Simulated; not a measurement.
# S4Ti4P2, a composed functional: a self-consistent calculation at fixed positions

Program: an electronic-structure code (development build), plane waves with its own PAW datasets. The cell is a known structure type with other elements put in, then strained and with its atoms displaced. It was generated, and needn't be a real material.

## Input

Lengths are in Å, energies in eV and positions fractional. Keys for the starting density, mixing and convergence are left out.

```yaml
crystal:
  lattice:
    - [6.469169, -0.01922, -0.091855]
    - [-0.009397, 2.949033, 0.126274]
    - [-2.602916, 0.365151, 8.726117]
  atoms:
    - { symbol: S, position: [0.279782, 0.266253, 0.977671] }
    - { symbol: S, position: [0.727595, 0.773936, 0.006331] }
    - { symbol: Ti, position: [0.661415, 0.262229, 0.471054] }
    - { symbol: Ti, position: [0.343022, 0.701371, 0.525466] }
    - { symbol: P, position: [0.002616, 0.243079, 0.342157] }
    - { symbol: P, position: [0.00092, 0.757232, 0.661577] }
    - { symbol: S, position: [0.527678, 0.272932, 0.696443] }
    - { symbol: S, position: [0.485672, 0.771561, 0.302955] }
    - { symbol: Ti, position: [0.893273, 0.224363, 0.890224] }
    - { symbol: Ti, position: [0.103121, 0.758385, 0.126572] }
kpoints:
  mp_grid: { grid: [2, 4, 1], shift: [0, 0, 0] }
magnetization:
  spin_polarized: false
scf:
  occupations: { method: fermi_dirac }
hamiltonian:
  pseudopotentials: { kind: paw }
  xc: { exchange: pbe, correlation: pbe, exx: { coeff: 0.321 } }
basis:
  ecutwfc: 420
```

## Result

The hybrid ran on the mesh above. Its free energy and density were then corrected to a 3×6×2 mesh, by adding the change that a PBE run showed between the two meshes.

- Free energy: -15128.0262 eV per cell, -1512.8026 eV per atom (its zero depends on the PAW datasets)
- Valence electrons: 82
- k-points at the start of the run: 6
- Spin: not polarised

Electrons near each atom are the smooth valence density's integral over a sphere (radii in Å: S 1.32, Ti 1.40, P 1.39). The spheres may overlap, only waves up to 11 Å⁻¹ are summed, and the values aren't ionic charges.

| Atom | Electrons |
|---|---|
| S 1 | 5.36 |
| S 2 | 5.62 |
| Ti 3 | 11.42 |
| Ti 4 | 11.46 |
| P 5 | 4.37 |
| P 6 | 4.30 |
| S 7 | 5.79 |
| S 8 | 5.75 |
| Ti 9 | 11.47 |
| Ti 10 | 11.18 |

Long-wave Fourier components of the smooth valence density, as its integral over the cell times exp(-iG·r), in electrons:

| h k l | d, Å | Re | Im |
|---|---|---|---|
| 0 0 1 | 8.665 | -3.06 | -0.51 |
| 1 0 0 | 6.172 | 1.71 | 0.69 |
| 1 0 -1 | 5.938 | 26.3 | 1.08 |
| 1 0 1 | 4.438 | 13.4 | -0.16 |
| 0 0 2 | 4.332 | 17.9 | 1.05 |
| 1 0 -2 | 4.185 | 8.29 | 1.63 |
| 2 0 -1 | 3.229 | 10.6 | 1.55 |
| 1 0 2 | 3.132 | -16.5 | 0.57 |
| 2 0 0 | 3.086 | 1.35 | 0.02 |
| 1 0 -3 | 2.982 | -2.43 | 0.61 |
| 2 0 -2 | 2.969 | -4.96 | 3.30 |
| 0 1 0 | 2.941 | -0.97 | -0.30 |
| 0 0 3 | 2.888 | -8.54 | 1.58 |
| 0 1 1 | 2.859 | 13.0 | -0.62 |

This state isn't known to be the ground state.
